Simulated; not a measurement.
# CaGa2, PBE: a self-consistent calculation at fixed positions

Program: an electronic-structure code (development build), plane waves with its own PAW datasets. The cell is a known structure type with other elements put in, at an estimated volume. It was generated, and needn't be a real material.

## Input

Lengths are in Å, energies in eV and positions fractional. Keys for the starting density, mixing and convergence are left out.

```yaml
crystal:
  lattice:
    - [3.85425, 0.0, 0.0]
    - [-1.927125, 3.337881, 0.0]
    - [0.0, 0.0, 4.166213]
  atoms:
    - { symbol: Ca, position: [0.0, 0.0, 0.0] }
    - { symbol: Ga, position: [0.3333, 0.6667, 0.5] }
    - { symbol: Ga, position: [0.6666, 0.3333, 0.5] }
kpoints:
  mp_grid: { grid: [5, 5, 4], shift: [0.0, 0.0, 0.0] }
magnetization:
  spin_polarized: false
scf:
  occupations: { method: fermi_dirac, width: 0.044 }
  lower_state_search: "off"
hamiltonian:
  pseudopotentials: { kind: paw }
  xc: pbe
basis:
  ecutwfc: 420
```

## Result

- Free energy: -9383.1283 eV per cell, -3127.7094 eV per atom (its zero depends on the PAW datasets)
- Energy extrapolated to zero smearing: -9383.1219 eV per cell
- Valence electrons: 36
- k-points at the start of the run: 27
- Spin: not polarised

Electrons near each atom are the smooth valence density's integral over a sphere (radii in Å: Ca 1.40, Ga 1.40). The spheres may overlap, only waves up to 11 Å⁻¹ are summed, and the values aren't ionic charges.

| Atom | Electrons |
|---|---|
| Ca 1 | 8.63 |
| Ga 2 | 12.72 |
| Ga 3 | 12.72 |

Long-wave Fourier components of the smooth valence density, as its integral over the cell times exp(-iG·r), in electrons:

| h k l | d, Å | Re | Im |
|---|---|---|---|
| 0 0 1 | 4.166 | -14.1 | 0.00 |
| 0 1 0 | 3.338 | -3.53 | 0.00 |
| 1 0 0 | 3.338 | -3.53 | 0.00 |
| 1 -1 0 | 3.338 | -3.53 | 0.00 |
| 0 1 1 | 2.605 | 13.3 | 0.00 |
| 0 1 -1 | 2.605 | 13.3 | 0.00 |
| 1 0 1 | 2.605 | 13.3 | 0.00 |
| 1 0 -1 | 2.605 | 13.3 | 0.00 |
| 1 -1 1 | 2.605 | 13.3 | 0.00 |
| 1 -1 -1 | 2.605 | 13.3 | 0.00 |
| 0 0 2 | 2.083 | 18.0 | 0.00 |
| 1 1 0 | 1.927 | 16.6 | 0.00 |
| 1 -2 0 | 1.927 | 16.6 | 0.00 |
| 2 -1 0 | 1.927 | 16.6 | 0.01 |

This state isn't known to be the ground state.
